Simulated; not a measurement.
# Mg2C2Ni6, PBEsol: a self-consistent calculation at fixed positions

Program: an electronic-structure code (development build), plane waves with its own PAW datasets. The cell is strained, with displaced atoms. It was generated, and needn't be a real material.

## Input

Lengths are in Å, energies in eV and positions fractional. Keys for the starting density, mixing and convergence are left out.

```yaml
crystal:
  lattice:
    - [7.598452, 0.062276, -0.005967]
    - [0.031138, 3.688478, 0.015248]
    - [-0.002983, 0.015248, 3.746462]
  atoms:
    - { symbol: Mg, position: [0.994262, 0.999531, 0.021965] }
    - { symbol: Mg, position: [0.51397, 0.007514, 0.007148] }
    - { symbol: C, position: [0.250814, 0.490858, 0.537711] }
    - { symbol: C, position: [0.747644, 0.518728, 0.486623] }
    - { symbol: Ni, position: [0.991128, 0.500321, 0.494376] }
    - { symbol: Ni, position: [0.508889, 0.515846, 0.512683] }
    - { symbol: Ni, position: [0.246903, 0.002708, 0.49762] }
    - { symbol: Ni, position: [0.748877, 0.014976, 0.493545] }
    - { symbol: Ni, position: [0.248663, 0.485243, 0.985885] }
    - { symbol: Ni, position: [0.762936, 0.517648, 0.999961] }
kpoints:
  mp_grid: { grid: [3, 5, 5], shift: [0.5, 0.0, 0.5] }
magnetization:
  spin_polarized: false
scf:
  occupations: { method: fermi_dirac }
  lower_state_search: "off"
hamiltonian:
  pseudopotentials: { kind: paw }
  xc: pbesol
basis:
  ecutwfc: 420
```

## Result

- Free energy: -39148.4838 eV per cell, -3914.8484 eV per atom (its zero depends on the PAW datasets)
- Energy extrapolated to zero smearing: -39148.3720 eV per cell
- Valence electrons: 136
- k-points at the start of the run: 38
- Spin: not polarised

Electrons near each atom are the smooth valence density's integral over a sphere (radii in Å: Mg 1.40, C 1.06, Ni 1.38). The spheres may overlap, only waves up to 11 Å⁻¹ are summed, and the values aren't ionic charges.

| Atom | Electrons |
|---|---|
| Mg 1 | 9.39 |
| Mg 2 | 9.30 |
| C 3 | 4.33 |
| C 4 | 4.40 |
| Ni 5 | 18.33 |
| Ni 6 | 18.32 |
| Ni 7 | 18.39 |
| Ni 8 | 18.55 |
| Ni 9 | 18.44 |
| Ni 10 | 18.46 |

Long-wave Fourier components of the smooth valence density, as its integral over the cell times exp(-iG·r), in electrons:

| h k l | d, Å | Re | Im |
|---|---|---|---|
| 1 0 0 | 7.598 | 1.71 | 3.02 |
| 2 0 0 | 3.799 | -20.0 | 0.52 |
| 0 0 1 | 3.746 | -19.7 | 0.15 |
| 0 1 0 | 3.688 | -19.4 | -0.06 |
| 1 0 -1 | 3.362 | -1.42 | 1.62 |
| 1 0 1 | 3.358 | 3.62 | -3.06 |
| 1 1 0 | 3.340 | -3.39 | -1.55 |
| 1 -1 0 | 3.296 | 1.23 | 0.25 |
| 2 0 -1 | 2.670 | -8.22 | 3.32 |
| 2 1 0 | 2.668 | -8.53 | -1.09 |
| 2 0 1 | 2.665 | -7.86 | 0.47 |
| 0 1 1 | 2.639 | -8.18 | -4.00 |
| 2 -1 0 | 2.624 | -8.12 | -5.23 |
| 0 1 -1 | 2.618 | -8.14 | 3.88 |

This state isn't known to be the ground state.
